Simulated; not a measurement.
# I6Cu4Bi2, a composed functional: a self-consistent calculation at fixed positions

Program: an electronic-structure code (development build), plane waves with its own PAW datasets. The cell is a known structure type with other elements put in, then strained and with its atoms displaced. It was generated, and needn't be a real material.

## Input

Lengths are in Å, energies in eV and positions fractional. Keys for the starting density, mixing and convergence are left out.

```yaml
crystal:
  lattice:
    - [5.217387, 6.4767, -0.041899]
    - [5.079672, -6.366659, -0.011843]
    - [0.031064, 0.013881, -5.873515]
  atoms:
    - { symbol: I, position: [0.594439, 0.849388, 0.771104] }
    - { symbol: I, position: [0.402019, 0.170923, 0.235102] }
    - { symbol: I, position: [0.843871, 0.594527, 0.24475] }
    - { symbol: I, position: [0.16135, 0.401131, 0.764022] }
    - { symbol: I, position: [0.120257, 0.881197, 0.754961] }
    - { symbol: I, position: [0.881259, 0.131252, 0.226414] }
    - { symbol: Cu, position: [0.840577, 0.854121, 0.997356] }
    - { symbol: Cu, position: [0.158016, 0.139674, 0.514022] }
    - { symbol: Cu, position: [0.152218, 0.145666, 0.011779] }
    - { symbol: Cu, position: [0.832684, 0.845403, 0.49767] }
    - { symbol: Bi, position: [0.666621, 0.325034, 0.759176] }
    - { symbol: Bi, position: [0.348076, 0.677403, 0.262292] }
kpoints:
  mp_grid: { grid: [3, 3, 3], shift: [0.5, 0.0, 0.5] }
magnetization:
  spin_polarized: false
scf:
  occupations: { method: fermi_dirac, width: 0.0261 }
  lower_state_search: "off"
hamiltonian:
  pseudopotentials: { kind: paw }
  xc:
    exchange: { pbe: { weight: 1.0, kappa: 0.457, mu: 0.2715 } }
    correlation: pbesol
basis:
  ecutwfc: 420
```

## Result

- Free energy: -96815.3425 eV per cell, -8067.9452 eV per atom (its zero depends on the PAW datasets)
- Energy extrapolated to zero smearing: -96815.3257 eV per cell
- Valence electrons: 208
- k-points at the start of the run: 14
- Spin: not polarised

Electrons near each atom are the smooth valence density's integral over a sphere (radii in Å: I 1.40, Cu 1.40, Bi 1.40). The spheres may overlap, only waves up to 11 Å⁻¹ are summed, and the values aren't ionic charges.

| Atom | Electrons |
|---|---|
| I 1 | 15.13 |
| I 2 | 15.13 |
| I 3 | 15.11 |
| I 4 | 15.11 |
| I 5 | 15.17 |
| I 6 | 15.13 |
| Cu 7 | 18.62 |
| Cu 8 | 18.53 |
| Cu 9 | 18.72 |
| Cu 10 | 18.44 |
| Bi 11 | 12.58 |
| Bi 12 | 12.58 |

Long-wave Fourier components of the smooth valence density, as its integral over the cell times exp(-iG·r), in electrons:

| h k l | d, Å | Re | Im |
|---|---|---|---|
| 1 0 0 | 8.117 | 38.8 | 0.99 |
| 0 1 0 | 7.950 | 44.9 | -1.14 |
| 1 -1 0 | 6.420 | 61.2 | 0.76 |
| 0 0 1 | 5.873 | 7.41 | 0.32 |
| 1 1 0 | 5.147 | -24.0 | -2.25 |
| 1 0 1 | 4.784 | 8.65 | 2.36 |
| 0 1 1 | 4.736 | -3.74 | -1.04 |
| 1 0 -1 | 4.733 | -5.54 | 1.35 |
| 0 1 -1 | 4.712 | 8.37 | -6.11 |
| 1 -1 1 | 4.343 | -7.13 | 2.08 |
| 1 -1 -1 | 4.324 | 7.85 | 3.49 |
| 2 0 0 | 4.059 | -35.1 | -0.12 |
| 2 -1 0 | 3.983 | 40.2 | -3.53 |
| 0 2 0 | 3.975 | -31.1 | 0.92 |

This state isn't known to be the ground state.
